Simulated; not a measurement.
# Ru2Mn2F8, PBE: a self-consistent calculation at fixed positions

Program: an electronic-structure code (development build), plane waves with its own PAW datasets. The cell is a known structure type with other elements put in, at an estimated volume. It was generated, and needn't be a real material.

## Input

Lengths are in Å, energies in eV and positions fractional. Keys for the starting density, mixing and convergence are left out.

```yaml
crystal:
  lattice:
    - [3.797811, 0.0, 0.0]
    - [1.898905, -6.794365, 0.0]
    - [0.0, 0.0, -5.399532]
  atoms:
    - { symbol: Ru, position: [0.84411, 0.31178, 0.546] }
    - { symbol: Ru, position: [0.15589, 0.68822, 0.046] }
    - { symbol: Mn, position: [0.41589, 0.16822, 0.0] }
    - { symbol: Mn, position: [0.58411, 0.83178, 0.5] }
    - { symbol: F, position: [0.3355, 0.329, 0.2778] }
    - { symbol: F, position: [0.6645, 0.671, 0.7778] }
    - { symbol: F, position: [0.2994, 0.4012, 0.8019] }
    - { symbol: F, position: [0.7006, 0.5988, 0.3019] }
    - { symbol: F, position: [0.4632, 0.0736, 0.6581] }
    - { symbol: F, position: [0.5368, 0.9264, 0.1581] }
    - { symbol: F, position: [0.9188, 0.1624, 0.981] }
    - { symbol: F, position: [0.0812, 0.8376, 0.481] }
kpoints:
  mp_grid: { grid: [5, 3, 4], shift: [0.5, 0.0, 0.5] }
magnetization:
  spin_polarized: false
scf:
  occupations: { method: fermi_dirac }
  lower_state_search: "off"
hamiltonian:
  pseudopotentials: { kind: paw }
  xc: pbe
basis:
  ecutwfc: 420
```

## Result

- Free energy: -26010.7848 eV per cell, -2167.5654 eV per atom (its zero depends on the PAW datasets)
- Energy extrapolated to zero smearing: -26010.3627 eV per cell
- Valence electrons: 118
- k-points at the start of the run: 16
- Spin: not polarised

Electrons near each atom are the smooth valence density's integral over a sphere (radii in Å: Ru 1.40, Mn 1.40, F 0.96). The spheres may overlap, only waves up to 11 Å⁻¹ are summed, and the values aren't ionic charges.

| Atom | Electrons |
|---|---|
| Ru 1 | 14.51 |
| Ru 2 | 14.51 |
| Mn 3 | 15.72 |
| Mn 4 | 15.72 |
| F 5 | 6.69 |
| F 6 | 6.69 |
| F 7 | 6.69 |
| F 8 | 6.69 |
| F 9 | 6.76 |
| F 10 | 6.76 |
| F 11 | 6.75 |
| F 12 | 6.75 |

Long-wave Fourier components of the smooth valence density, as its integral over the cell times exp(-iG·r), in electrons:

| h k l | d, Å | Re | Im |
|---|---|---|---|
| 0 1 0 | 6.794 | 4.33 | 0.00 |
| 0 1 1 | 4.227 | 8.31 | -7.43 |
| 0 1 -1 | 4.227 | -8.31 | -7.43 |
| 1 0 0 | 3.658 | -18.0 | 0.00 |
| 1 1 0 | 3.658 | -18.0 | 0.00 |
| 0 2 0 | 3.397 | -27.3 | 0.00 |
| 1 0 1 | 3.028 | -2.58 | -21.0 |
| 1 0 -1 | 3.028 | 2.58 | -21.0 |
| 1 1 1 | 3.028 | 2.58 | 21.0 |
| 1 1 -1 | 3.028 | -2.58 | 21.0 |
| 1 2 0 | 2.910 | -6.71 | 0.00 |
| 1 -1 0 | 2.910 | -6.71 | 0.00 |
| 0 2 1 | 2.875 | 3.73 | -32.7 |
| 0 2 -1 | 2.875 | -3.73 | -32.7 |

This state isn't known to be the ground state.
